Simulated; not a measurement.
# Sr2MnO4, PBE +U: a self-consistent calculation at fixed positions

Program: an electronic-structure code (development build), plane waves with its own PAW datasets. The cell is strained, with displaced atoms. It was generated, and needn't be a real material.

## Input

Lengths are in Å, energies in eV and positions fractional. Keys for the starting density, mixing and convergence are left out.

```yaml
crystal:
  lattice:
    - [-0.011565, 3.706404, 1.7e-05]
    - [3.714299, -0.011565, -0.033408]
    - [1.906486, 1.847391, -6.136136]
  atoms:
    - { symbol: Sr, position: [0.355978, 0.346267, 0.271623] }
    - { symbol: Sr, position: [0.638181, 0.67405, 0.692881] }
    - { symbol: Mn, position: [0.005126, 0.984613, 0.993772] }
    - { symbol: O, position: [0.462572, 0.994486, 0.014743] }
    - { symbol: O, position: [0.984609, 0.490143, 0.000754] }
    - { symbol: O, position: [0.151805, 0.150246, 0.679153] }
    - { symbol: O, position: [0.820817, 0.857514, 0.328693] }
kpoints:
  mp_grid: { grid: [5, 5, 3], shift: [0.5, 0.5, 0.0] }
magnetization:
  spin_polarized: true
scf:
  occupations: { method: fermi_dirac, width: 0.0131 }
hamiltonian:
  pseudopotentials: { kind: paw }
  xc: pbe
  hubbard: { projectors: atomic, sites: [{ species: Mn, l: d, u_eff: 2.9 }] }
basis:
  ecutwfc: 420
```

## Result

- Free energy: -13261.2593 eV per cell, -1894.4656 eV per atom (its zero depends on the PAW datasets)
- Energy extrapolated to zero smearing: -13261.2593 eV per cell
- Valence electrons: 59
- k-points at the start of the run: 38
- Spin: collinear
- Total spin moment of the cell: about 3.0 μB

Electrons near each atom are the smooth valence density's integral over a sphere (radii in Å: Sr 1.40, Mn 1.40, O 0.95). The spheres may overlap, only waves up to 11 Å⁻¹ are summed, and the values aren't ionic charges. The spin moments are the program's own, from other spheres that don't overlap.

| Atom | Electrons | Spin moment, μB |
|---|---|---|
| Sr 1 | 8.27 | 0.00 |
| Sr 2 | 8.25 | 0.00 |
| Mn 3 | 16.10 | 2.37 |
| O 4 | 5.83 | 0.05 |
| O 5 | 5.81 | 0.04 |
| O 6 | 5.67 | 0.00 |
| O 7 | 5.68 | -0.03 |

Eigenvalues of the Hubbard occupation matrices (spin up; spin down):

- Mn 3 3d: 0.60 0.65 0.99 1.00 1.00; 0.23 0.24 0.26 0.46 0.47

Long-wave Fourier components of the smooth valence density, as its integral over the cell times exp(-iG·r), in electrons:

| h k l | d, Å | Re | Im |
|---|---|---|---|
| 0 0 1 | 6.119 | 15.6 | -0.37 |
| 0 1 1 | 3.572 | 7.42 | 0.34 |
| 1 0 1 | 3.547 | 9.88 | -0.72 |
| 1 0 0 | 3.547 | 9.16 | -0.74 |
| 0 1 0 | 3.536 | 11.3 | 1.18 |
| 0 0 2 | 3.059 | 5.57 | -1.64 |
| 0 1 2 | 2.771 | 8.08 | 2.63 |
| 1 0 2 | 2.743 | 8.58 | 2.13 |
| 1 0 -1 | 2.743 | 8.85 | -3.30 |
| 0 1 -1 | 2.722 | 8.95 | -0.58 |
| 1 -1 0 | 2.632 | 17.1 | -0.66 |
| 1 1 1 | 2.615 | 17.2 | 0.42 |
| 1 -1 -1 | 2.429 | -3.78 | -3.33 |
| 1 1 2 | 2.416 | -3.89 | 0.12 |

This state isn't known to be the ground state.
